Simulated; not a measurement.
# Ir2Nb6, PBE: a self-consistent calculation at fixed positions

Program: an electronic-structure code (development build), plane waves with its own PAW datasets. The cell matches entry 4124664 of the Crystallography Open Database, at 1.034 times its volume per atom.

## Input

Lengths are in Å, energies in eV and positions fractional. Keys for the starting density, mixing and convergence are left out.

```yaml
crystal:
  lattice:
    - [5.18908314, 0.0, 0.0]
    - [0.0, 5.18908314, 0.0]
    - [0.0, 0.0, 5.18908314]
  atoms:
    - { symbol: Ir, position: [0.0, 0.0, 0.0], spin: 1.0 }
    - { symbol: Ir, position: [0.5, 0.5, 0.5], spin: -1.0 }
    - { symbol: Nb, position: [0.25, 0.0, 0.5], spin: 1.0 }
    - { symbol: Nb, position: [0.5, 0.75, 0.0], spin: -1.0 }
    - { symbol: Nb, position: [0.75, 0.0, 0.5], spin: 1.0 }
    - { symbol: Nb, position: [0.5, 0.25, 0.0], spin: -1.0 }
    - { symbol: Nb, position: [0.0, 0.5, 0.75], spin: 1.0 }
    - { symbol: Nb, position: [0.0, 0.5, 0.25], spin: -1.0 }
kpoints:
  mp_grid: { grid: [4, 4, 4], shift: [0.5, 0.5, 0.5] }
magnetization:
  spin_polarized: true
scf:
  occupations: { method: fermi_dirac, width: 0.0103 }
hamiltonian:
  pseudopotentials: { kind: paw }
  xc: pbe
basis:
  ecutwfc: 420
```

## Result

- Free energy: -51187.5925 eV per cell, -6398.4491 eV per atom (its zero depends on the PAW datasets)
- Energy extrapolated to zero smearing: -51187.5900 eV per cell
- Valence electrons: 112
- k-points at the start of the run: 8
- Spin: collinear
- Total spin moment of the cell: about -0.5 μB

Electrons near each atom are the smooth valence density's integral over a sphere (radii in Å: Ir 1.40, Nb 1.40). The spheres may overlap, only waves up to 11 Å⁻¹ are summed, and the values aren't ionic charges. The spin moments are the program's own, from other spheres that don't overlap.

| Atom | Electrons | Spin moment, μB |
|---|---|---|
| Ir 1 | 16.02 | -0.03 |
| Ir 2 | 16.02 | -0.03 |
| Nb 3 | 11.47 | -0.05 |
| Nb 4 | 11.47 | -0.05 |
| Nb 5 | 11.47 | -0.05 |
| Nb 6 | 11.47 | -0.05 |
| Nb 7 | 11.47 | -0.05 |
| Nb 8 | 11.47 | -0.05 |

Long-wave Fourier components of the smooth valence density, as its integral over the cell times exp(-iG·r), in electrons:

| h k l | d, Å | Re | Im |
|---|---|---|---|
| 0 1 1 | 3.669 | 6.99 | 0.00 |
| 0 1 -1 | 3.669 | 6.99 | 0.00 |
| 1 0 1 | 3.669 | 6.99 | 0.00 |
| 1 0 -1 | 3.669 | 6.99 | 0.00 |
| 1 1 0 | 3.669 | 6.99 | 0.00 |
| 1 -1 0 | 3.669 | 6.99 | 0.00 |
| 0 0 2 | 2.595 | 28.5 | 0.00 |
| 0 2 0 | 2.595 | 28.5 | 0.00 |
| 2 0 0 | 2.595 | 28.5 | 0.00 |
| 0 1 2 | 2.321 | 19.1 | 0.00 |
| 0 1 -2 | 2.321 | 19.1 | 0.00 |
| 0 2 1 | 2.321 | -19.1 | 0.00 |
| 0 2 -1 | 2.321 | -19.1 | 0.00 |
| 1 0 2 | 2.321 | -19.1 | 0.00 |

This state isn't known to be the ground state.
